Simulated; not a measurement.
# Te4Ti5, PBE: a self-consistent calculation at fixed positions

Program: an electronic-structure code (development build), plane waves with its own PAW datasets. The cell matches entry 2310397 of the Crystallography Open Database, at 1.009 times its volume per atom.

## Input

Lengths are in Å, energies in eV and positions fractional. Keys for the starting density, mixing and convergence are left out.

```yaml
crystal:
  lattice:
    - [0.0, 0.0, 3.783306]
    - [5.097233, -5.097233, 1.891653]
    - [5.097233, 5.097233, -1.891653]
  atoms:
    - { symbol: Te, position: [0.2797, 0.7792, 0.3386] }
    - { symbol: Te, position: [0.0589, 0.6614, 0.7792] }
    - { symbol: Te, position: [0.7203, 0.2208, 0.6614] }
    - { symbol: Te, position: [0.9411, 0.3386, 0.2208] }
    - { symbol: Ti, position: [0.0, 0.0, 0.0] }
    - { symbol: Ti, position: [0.3752, 0.9392, 0.6896] }
    - { symbol: Ti, position: [0.3144, 0.3104, 0.9392] }
    - { symbol: Ti, position: [0.6248, 0.0608, 0.3104] }
    - { symbol: Ti, position: [0.6856, 0.6896, 0.0608] }
kpoints:
  mp_grid: { grid: [5, 3, 3], shift: [0.5, 0.5, 0.5] }
magnetization:
  spin_polarized: false
scf:
  occupations: { method: gaussian, width: 0.0178 }
  lower_state_search: "off"
hamiltonian:
  pseudopotentials: { kind: paw }
  xc: pbe
basis:
  ecutwfc: 420
```

## Result

- Free energy: -40424.3358 eV per cell, -4491.5929 eV per atom (its zero depends on the PAW datasets)
- Energy extrapolated to zero smearing: -40424.3351 eV per cell
- Valence electrons: 124
- k-points at the start of the run: 23
- Spin: not polarised

Electrons near each atom are the smooth valence density's integral over a sphere (radii in Å: Te 1.40, Ti 1.40). The spheres may overlap, only waves up to 11 Å⁻¹ are summed, and the values aren't ionic charges.

| Atom | Electrons |
|---|---|
| Te 1 | 14.28 |
| Te 2 | 14.28 |
| Te 3 | 14.28 |
| Te 4 | 14.28 |
| Ti 5 | 10.92 |
| Ti 6 | 10.90 |
| Ti 7 | 10.90 |
| Ti 8 | 10.90 |
| Ti 9 | 10.90 |

Long-wave Fourier components of the smooth valence density, as its integral over the cell times exp(-iG·r), in electrons:

| h k l | d, Å | Re | Im |
|---|---|---|---|
| 0 0 1 | 7.209 | 13.0 | 0.00 |
| 0 1 0 | 7.209 | 13.0 | 0.00 |
| 0 1 1 | 5.097 | -8.56 | 0.00 |
| 0 1 -1 | 5.097 | -8.56 | 0.00 |
| 0 0 2 | 3.604 | -21.4 | 0.00 |
| 0 2 0 | 3.604 | -21.4 | 0.00 |
| 1 0 0 | 3.547 | 5.98 | 0.00 |
| 1 0 -1 | 3.547 | 5.99 | 0.00 |
| 1 1 0 | 3.547 | 5.97 | 0.00 |
| 1 1 -1 | 3.547 | 5.97 | 0.00 |
| 0 1 2 | 3.224 | -8.35 | 0.00 |
| 0 1 -2 | 3.224 | 11.3 | 0.00 |
| 0 2 1 | 3.224 | 11.3 | 0.00 |
| 0 2 -1 | 3.224 | -8.35 | 0.00 |

This state isn't known to be the ground state.
